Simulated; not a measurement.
# HoClO4Bi2, r2SCAN +U: a self-consistent calculation at fixed positions

Program: an electronic-structure code (development build), plane waves with its own PAW datasets. The cell is strained, with displaced atoms. It was generated, and needn't be a real material. It carries a charge of +1 e.

## Input

Lengths are in Å, energies in eV and positions fractional. Keys for the starting density, mixing and convergence are left out.

```yaml
crystal:
  lattice:
    - [3.84527, -0.047094, 0.009013]
    - [-0.047094, 3.794088, -0.069853]
    - [0.020805, -0.161236, 9.079996]
  atoms:
    - { symbol: Ho, position: [0.967747, 0.01105, 0.003144], spin: 4.0 }
    - { symbol: Cl, position: [0.939876, 0.978636, 0.48341] }
    - { symbol: O, position: [0.47208, 0.038865, 0.849387] }
    - { symbol: O, position: [0.008389, 0.47254, 0.866196] }
    - { symbol: O, position: [0.527135, 0.020933, 0.12629] }
    - { symbol: O, position: [0.016831, 0.51149, 0.163102] }
    - { symbol: Bi, position: [0.493643, 0.46657, 0.710072] }
    - { symbol: Bi, position: [0.53877, 0.476037, 0.268398] }
kpoints:
  mp_grid: { grid: [5, 5, 2], shift: [0.0, 0.0, 0.0] }
magnetization:
  spin_polarized: true
scf:
  occupations: { method: fermi_dirac, width: 0.0593 }
hamiltonian:
  pseudopotentials: { kind: paw }
  xc: r2scan
  hubbard:
    projectors: all-electron-ortho-atomic
    sites: [{ species: Ho, l: f, u: 4.45, j: 0.92 }]
total_charge: 1
basis:
  ecutwfc: 500
```

## Result

- Free energy: -39527.8934 eV per cell, -4940.9867 eV per atom (its zero depends on the PAW datasets)
- Energy extrapolated to zero smearing: -39527.8721 eV per cell
- Valence electrons: 81
- k-points at the start of the run: 26
- Spin: collinear
- Total spin moment of the cell: about 3.2 μB

Electrons near each atom are the smooth valence density's integral over a sphere (radii in Å: Ho 1.40, Cl 1.28, O 0.95, Bi 1.40). The spheres may overlap, only waves up to 11 Å⁻¹ are summed, and the values aren't ionic charges. The spin moments are the program's own, from other spheres that don't overlap.

| Atom | Electrons | Spin moment, μB |
|---|---|---|
| Ho 1 | 19.00 | 3.90 |
| Cl 2 | 6.13 | -0.05 |
| O 3 | 5.65 | -0.25 |
| O 4 | 5.63 | -0.24 |
| O 5 | 5.77 | -0.11 |
| O 6 | 5.73 | -0.15 |
| Bi 7 | 12.54 | 0.00 |
| Bi 8 | 12.71 | -0.02 |

Eigenvalues of the Hubbard occupation matrices (spin up; spin down):

- Ho 1 4f: 0.99 0.99 1.00 1.00 1.00 1.00 1.00; 0.01 0.01 0.01 0.02 1.00 1.00 1.00

Long-wave Fourier components of the smooth valence density, as the integral over the cell of the density times exp(-iG·r), in electrons:

| h k l | d, Å | Re | Im |
|---|---|---|---|
| 0 0 1 | 9.075 | 22.7 | -1.48 |
| 0 0 2 | 4.538 | -2.94 | -1.96 |
| 1 0 0 | 3.844 | 0.64 | 5.93 |
| 0 1 0 | 3.791 | 1.04 | -6.23 |
| 1 0 1 | 3.545 | 17.3 | -0.88 |
| 0 1 -1 | 3.544 | 12.4 | -3.11 |
| 1 0 -1 | 3.535 | 9.76 | 2.61 |
| 0 1 1 | 3.454 | 16.1 | -1.94 |
| 0 0 3 | 3.025 | 2.35 | 0.32 |
| 0 1 -2 | 2.962 | 30.9 | 1.04 |
| 1 0 2 | 2.939 | 29.5 | 5.71 |
| 1 0 -2 | 2.928 | 28.2 | 0.02 |
| 0 1 2 | 2.859 | 31.6 | 3.39 |
| 1 -1 0 | 2.733 | 12.1 | -0.23 |

This state isn't known to be the ground state. An open f shell has many self-consistent states, and a run often ends in a higher one.
